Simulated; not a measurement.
# Ti2Ni2, r2SCAN: a self-consistent calculation at fixed positions

Program: an electronic-structure code (development build), plane waves with its own PAW datasets. The cell is strained, with displaced atoms. It was generated, and needn't be a real material.

## Input

Lengths are in Å, energies in eV and positions fractional. Keys for the starting density, mixing and convergence are left out.

```yaml
crystal:
  lattice:
    - [4.718204, 0.100647, -0.085963]
    - [0.088673, 4.09996, 0.119286]
    - [-0.463609, 0.074101, 2.904113]
  atoms:
    - { symbol: Ti, position: [0.294361, 0.305249, 0.549633] }
    - { symbol: Ti, position: [0.723798, 0.732234, 0.362471] }
    - { symbol: Ni, position: [0.836408, 0.211957, 0.003429] }
    - { symbol: Ni, position: [0.146756, 0.76339, 0.033489] }
kpoints:
  mp_grid: { grid: [4, 5, 6], shift: [0.5, 0.0, 0.0] }
magnetization:
  spin_polarized: false
scf:
  occupations: { method: fermi_dirac }
  lower_state_search: "off"
hamiltonian:
  pseudopotentials: { kind: paw }
  xc: r2scan
basis:
  ecutwfc: 500
```

## Result

- Free energy: -16700.3297 eV per cell, -4175.0824 eV per atom (its zero depends on the PAW datasets)
- Energy extrapolated to zero smearing: -16700.2757 eV per cell
- Valence electrons: 60
- k-points at the start of the run: 60
- Spin: not polarised

Electrons near each atom are the smooth valence density's integral over a sphere (radii in Å: Ti 1.40, Ni 1.38). The spheres may overlap, only waves up to 11 Å⁻¹ are summed, and the values aren't ionic charges.

| Atom | Electrons |
|---|---|
| Ti 1 | 10.93 |
| Ti 2 | 11.07 |
| Ni 3 | 18.00 |
| Ni 4 | 18.04 |

Long-wave Fourier components of the smooth valence density, as its integral over the cell times exp(-iG·r), in electrons:

| h k l | d, Å | Re | Im |
|---|---|---|---|
| 1 0 0 | 4.641 | 13.7 | 1.19 |
| 0 1 0 | 4.092 | 0.88 | 0.86 |
| 1 1 0 | 3.152 | 11.8 | 5.70 |
| 1 -1 0 | 2.993 | -5.37 | 1.39 |
| 0 0 1 | 2.891 | 15.3 | -6.33 |
| 1 0 -1 | 2.677 | 11.6 | 4.31 |
| 0 1 1 | 2.430 | 14.7 | 1.12 |
| 2 0 0 | 2.321 | -18.8 | 0.26 |
| 0 1 -1 | 2.299 | -2.17 | 1.81 |
| 1 0 1 | 2.279 | 18.9 | 1.04 |
| 1 -1 -1 | 2.265 | -24.0 | 0.60 |
| 1 1 -1 | 2.215 | 28.5 | 0.13 |
| 2 1 0 | 2.065 | 24.0 | 1.96 |
| 1 1 1 | 2.055 | 25.1 | 0.83 |

This state isn't known to be the ground state.
